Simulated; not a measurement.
# Cs2Br6Cu4, a composed functional: a self-consistent calculation at fixed positions

Program: an electronic-structure code (development build), plane waves with its own PAW datasets. The cell is a crystal's, with a point defect. It was generated, and needn't be a real material.

## Input

Lengths are in Å, energies in eV and positions fractional. Keys for the starting density, mixing and convergence are left out.

```yaml
crystal:
  lattice:
    - [4.887237, 6.083474, -0.044191]
    - [5.048491, -6.212387, 0.052583]
    - [-0.004942, 0.04556, -5.874754]
  atoms:
    - { symbol: Cs, position: [0.676675, 0.328427, 0.758241] }
    - { symbol: Cs, position: [0.318345, 0.679958, 0.245407] }
    - { symbol: Br, position: [0.840747, 0.841522, 0.99619] }
    - { symbol: Cu, position: [0.16241, 0.162375, 0.490861] }
    - { symbol: Cu, position: [0.164246, 0.154673, 0.997246] }
    - { symbol: Cu, position: [0.847018, 0.84581, 0.496224] }
    - { symbol: Br, position: [0.105902, 0.871892, 0.748439] }
    - { symbol: Br, position: [0.886154, 0.120673, 0.247086] }
    - { symbol: Br, position: [0.59461, 0.823067, 0.743923] }
    - { symbol: Cu, position: [0.408361, 0.164235, 0.252014] }
    - { symbol: Br, position: [0.837518, 0.598232, 0.264653] }
    - { symbol: Br, position: [0.167771, 0.408201, 0.75495] }
kpoints:
  mp_grid: { grid: [3, 3, 3], shift: [0.5, 0.0, 0.0] }
magnetization:
  spin_polarized: false
scf:
  occupations: { method: fermi_dirac }
  lower_state_search: "off"
hamiltonian:
  pseudopotentials: { kind: paw }
  xc: { exchange: { rpbe: 0.62, slater: 0.38 }, correlation: vwn5 }
basis:
  ecutwfc: 420
```

## Result

- Free energy: -54465.0978 eV per cell, -4538.7582 eV per atom (its zero depends on the PAW datasets)
- Energy extrapolated to zero smearing: -54464.9800 eV per cell
- Valence electrons: 136
- k-points at the start of the run: 14
- Spin: not polarised

Electrons near each atom are the smooth valence density's integral over a sphere (radii in Å: Cs 1.40, Br 1.40, Cu 1.40). The spheres may overlap, only waves up to 11 Å⁻¹ are summed, and the values aren't ionic charges.

| Atom | Electrons |
|---|---|
| Cs 1 | 6.69 |
| Cs 2 | 6.71 |
| Br 3 | 6.35 |
| Cu 4 | 18.35 |
| Cu 5 | 18.35 |
| Cu 6 | 18.52 |
| Br 7 | 6.22 |
| Br 8 | 6.22 |
| Br 9 | 6.19 |
| Cu 10 | 18.30 |
| Br 11 | 6.20 |
| Br 12 | 6.17 |

Long-wave Fourier components of the smooth valence density, as its integral over the cell times exp(-iG·r), in electrons:

| h k l | d, Å | Re | Im |
|---|---|---|---|
| 0 1 0 | 7.826 | 37.2 | -19.9 |
| 1 0 0 | 7.629 | 21.5 | -17.5 |
| 1 -1 0 | 6.146 | 53.7 | -13.6 |
| 0 0 1 | 5.874 | -12.3 | -13.1 |
| 1 1 0 | 4.967 | -30.6 | -4.57 |
| 0 1 -1 | 4.723 | 4.62 | -2.35 |
| 1 0 1 | 4.674 | -14.6 | -0.76 |
| 0 1 1 | 4.673 | -17.3 | -17.5 |
| 1 0 -1 | 4.635 | 0.26 | -19.6 |
| 1 -1 1 | 4.280 | -25.4 | -0.91 |
| 1 -1 -1 | 4.214 | 0.96 | 0.53 |
| 0 2 0 | 3.913 | -33.0 | -21.3 |
| 1 -2 0 | 3.823 | 45.6 | 3.85 |
| 2 0 0 | 3.815 | -22.1 | 1.39 |

This state isn't known to be the ground state.
